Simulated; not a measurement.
# Y6Ga2N5, r2SCAN: a self-consistent calculation at fixed positions

Program: an electronic-structure code (development build), plane waves with its own PAW datasets. The cell is a crystal's, with a point defect. It was generated, and needn't be a real material.

## Input

Lengths are in Å, energies in eV and positions fractional. Keys for the starting density, mixing and convergence are left out.

```yaml
crystal:
  lattice:
    - [7.475499, 0.147036, -0.105042]
    - [-3.610413, 6.335089, -0.078632]
    - [-0.074931, -0.108031, 5.236312]
  atoms:
    - { symbol: "Y", position: [0.365873, 0.266482, 0.259882] }
    - { symbol: "Y", position: [0.074778, 0.327302, 0.781471] }
    - { symbol: "Y", position: [0.731894, 0.084379, 0.291552] }
    - { symbol: "Y", position: [0.617812, 0.717885, 0.742437] }
    - { symbol: "Y", position: [0.946198, 0.666295, 0.247293] }
    - { symbol: "Y", position: [0.285508, 0.914057, 0.777025] }
    - { symbol: Ga, position: [0.367746, 0.719039, 0.238494] }
    - { symbol: Ga, position: [0.656466, 0.320205, 0.74208] }
    - { symbol: "N", position: [0.111721, 0.410272, 0.269981] }
    - { symbol: "N", position: [0.686062, 0.093141, 0.775543] }
    - { symbol: "N", position: [0.866716, 0.595262, 0.786749] }
    - { symbol: "N", position: [0.310926, 0.918876, 0.245392] }
    - { symbol: "N", position: [0.393424, 0.269372, 0.744406] }
kpoints:
  mp_grid: { grid: [3, 3, 4], shift: [0.5, 0.5, 0.5] }
magnetization:
  spin_polarized: false
scf:
  occupations: { method: fermi_dirac }
  lower_state_search: "off"
hamiltonian:
  pseudopotentials: { kind: paw }
  xc: r2scan
basis:
  ecutwfc: 500
```

## Result

- Free energy: -32674.3806 eV per cell, -2513.4139 eV per atom (its zero depends on the PAW datasets)
- Energy extrapolated to zero smearing: -32674.2897 eV per cell
- Valence electrons: 117
- k-points at the start of the run: 18
- Spin: not polarised

Electrons near each atom are the smooth valence density's integral over a sphere (radii in Å: Y 1.40, Ga 1.40, N 1.02). The spheres may overlap, only waves up to 11 Å⁻¹ are summed, and the values aren't ionic charges.

| Atom | Electrons |
|---|---|
| Y 1 | 8.83 |
| Y 2 | 8.73 |
| Y 3 | 8.83 |
| Y 4 | 8.81 |
| Y 5 | 8.76 |
| Y 6 | 8.86 |
| Ga 7 | 12.93 |
| Ga 8 | 13.40 |
| N 9 | 4.68 |
| N 10 | 4.91 |
| N 11 | 4.81 |
| N 12 | 5.03 |
| N 13 | 4.91 |

Long-wave Fourier components of the smooth valence density, as its integral over the cell times exp(-iG·r), in electrons:

| h k l | d, Å | Re | Im |
|---|---|---|---|
| 1 0 0 | 6.563 | -14.3 | -2.95 |
| 0 1 0 | 6.401 | -3.68 | -4.05 |
| 1 -1 0 | 6.345 | -18.1 | -3.45 |
| 0 0 1 | 5.232 | 1.50 | 4.20 |
| 1 0 -1 | 4.183 | 19.9 | 1.39 |
| 0 1 -1 | 4.133 | -15.6 | 5.81 |
| 1 -1 -1 | 4.043 | -13.2 | -5.62 |
| 1 -1 1 | 4.030 | 10.5 | 3.74 |
| 1 0 1 | 4.005 | -16.4 | -7.07 |
| 0 1 1 | 3.973 | 14.1 | -0.80 |
| 1 1 0 | 3.768 | -3.52 | -1.45 |
| 2 -1 0 | 3.735 | 1.29 | -0.05 |
| 1 -2 0 | 3.645 | -5.41 | 6.98 |
| 2 0 0 | 3.281 | -11.8 | 4.58 |

This state isn't known to be the ground state.
